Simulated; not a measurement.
# B8W4, PBE: a self-consistent calculation at fixed positions

Program: an electronic-structure code (development build), plane waves with its own PAW datasets. The cell is a slab in vacuum. It was generated, and needn't be a real material.

## Input

Lengths are in Å, energies in eV and positions fractional. Keys for the starting density, mixing and convergence are left out.

```yaml
crystal:
  lattice:
    - [14.128671, 0.0, 0.0]
    - [-0.001614, 3.02467, 0.0]
    - [0.0, 0.0, 13.336781]
  atoms:
    - { symbol: B, position: [0.977265, 0.596751, 0.098933] }
    - { symbol: B, position: [0.478765, 0.094558, 0.161824] }
    - { symbol: B, position: [0.525627, 0.564422, 0.097352] }
    - { symbol: B, position: [0.023921, 0.084242, 0.164713] }
    - { symbol: B, position: [0.749558, 0.585068, 0.098089] }
    - { symbol: B, position: [0.250378, 0.097742, 0.163221] }
    - { symbol: B, position: [0.24835, 0.082356, 0.03312] }
    - { symbol: B, position: [0.751875, 0.08128, 0.032535] }
    - { symbol: W, position: [0.13882, 0.583949, 0.096808] }
    - { symbol: W, position: [0.636477, 0.087695, 0.164339] }
    - { symbol: W, position: [0.362862, 0.586159, 0.093253] }
    - { symbol: W, position: [0.863028, 0.085664, 0.162205] }
kpoints:
  mp_grid: { grid: [2, 6, 1], shift: [0.5, 0.5, 0.0] }
magnetization:
  spin_polarized: false
scf:
  occupations: { method: fermi_dirac }
  lower_state_search: "off"
hamiltonian:
  pseudopotentials: { kind: paw }
  xc: pbe
basis:
  ecutwfc: 420
```

## Result

- Free energy: -42772.1299 eV per cell, -3564.3442 eV per atom (its zero depends on the PAW datasets)
- Energy extrapolated to zero smearing: -42771.9604 eV per cell
- Valence electrons: 80
- k-points at the start of the run: 6
- Spin: not polarised

Electrons near each atom are the smooth valence density's integral over a sphere (radii in Å: B 1.15, W 1.40). The spheres may overlap, only waves up to 11 Å⁻¹ are summed, and the values aren't ionic charges.

| Atom | Electrons |
|---|---|
| B 1 | 2.85 |
| B 2 | 2.87 |
| B 3 | 2.87 |
| B 4 | 2.83 |
| B 5 | 3.16 |
| B 6 | 2.81 |
| B 7 | 2.90 |
| B 8 | 2.80 |
| W 9 | 12.40 |
| W 10 | 12.37 |
| W 11 | 12.35 |
| W 12 | 12.36 |

Long-wave Fourier components of the smooth valence density, as its integral over the cell times exp(-iG·r), in electrons:

| h k l | d, Å | Re | Im |
|---|---|---|---|
| 1 0 0 | 14.129 | -0.09 | -0.12 |
| 0 0 1 | 13.337 | 53.4 | -51.7 |
| 1 0 1 | 9.698 | 4.59 | -5.10 |
| 1 0 -1 | 9.698 | -4.82 | -4.99 |
| 2 0 0 | 7.064 | -8.02 | -0.14 |
| 0 0 2 | 6.668 | 1.47 | -59.9 |
| 2 0 1 | 6.243 | -7.20 | 3.08 |
| 2 0 -1 | 6.243 | -6.41 | -2.68 |
| 1 0 2 | 6.030 | -0.78 | -12.2 |
| 1 0 -2 | 6.030 | 0.35 | -12.0 |
| 2 0 2 | 4.849 | -4.32 | 4.79 |
| 2 0 -2 | 4.849 | -4.04 | -3.37 |
| 3 0 0 | 4.710 | -0.34 | 0.64 |
| 0 0 3 | 4.446 | -29.5 | -30.3 |

This state isn't known to be the ground state.
